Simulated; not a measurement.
# SbO2, a composed functional: a self-consistent calculation at fixed positions

Program: an electronic-structure code (development build), plane waves with its own PAW datasets. The system is an isolated atom, molecule or cluster in a periodic box.

## Input

Lengths are in Å, energies in eV and positions fractional. Keys for the starting density, mixing and convergence are left out.

```yaml
crystal:
  lattice:
    - [12.34331, 0.0, 0.0]
    - [0.0, 11.39516, 0.0]
    - [0.0, 0.0, 11.528241]
  atoms:
    - { symbol: Sb, position: [0.497860282, 0.502561358, 0.495889071] }
    - { symbol: O, position: [0.602092026, 0.568983552, 0.57395915] }
    - { symbol: O, position: [0.397907974, 0.431016448, 0.42604085] }
kpoints:
  mp_grid: { grid: [1, 1, 1], shift: [0.0, 0.0, 0.0] }
magnetization:
  spin_polarized: true
scf:
  occupations: { method: fermi_dirac }
hamiltonian:
  pseudopotentials: { kind: paw }
  xc: { exchange: r2scan, correlation: pbe }
basis:
  ecutwfc: 500
```

## Result

- Free energy: -7628.5281 eV per cell, -2542.8427 eV per atom (its zero depends on the PAW datasets)
- Energy extrapolated to zero smearing: -7628.5275 eV per cell
- Valence electrons: 27
- k-points at the start of the run: 1
- Spin: collinear
- Total spin moment of the cell: about 1.0 μB

Electrons near each atom are the smooth valence density's integral over a sphere (radii in Å: Sb 1.40, O 0.95). The spheres may overlap, only waves up to 11 Å⁻¹ are summed, and the values aren't ionic charges. The spin moments are the program's own, from other spheres that don't overlap.

| Atom | Electrons | Spin moment, μB |
|---|---|---|
| Sb 1 | 14.23 | 0.05 |
| O 2 | 5.67 | 0.26 |
| O 3 | 5.75 | 0.22 |

Long-wave Fourier components of the smooth valence density, as its integral over the cell times exp(-iG·r), in electrons:

| h k l | d, Å | Re | Im |
|---|---|---|---|
| 1 0 0 | 12.343 | -23.7 | -0.18 |
| 0 0 1 | 11.528 | -24.8 | -0.38 |
| 0 1 0 | 11.395 | -24.9 | 0.26 |
| 1 0 1 | 8.425 | 18.6 | 0.54 |
| 1 0 -1 | 8.425 | 25.2 | -0.18 |
| 1 1 0 | 8.373 | 18.9 | -0.09 |
| 1 -1 0 | 8.373 | 25.1 | 0.42 |
| 0 1 1 | 8.104 | 20.6 | 0.11 |
| 0 1 -1 | 8.104 | 25.2 | -0.60 |
| 1 1 1 | 6.774 | -12.9 | -0.27 |
| 1 1 -1 | 6.774 | -22.4 | 0.41 |
| 1 -1 1 | 6.774 | -21.9 | -0.76 |
| 1 -1 -1 | 6.774 | -24.2 | -0.06 |
| 2 0 0 | 6.172 | 15.7 | 0.33 |

This state isn't known to be the ground state.
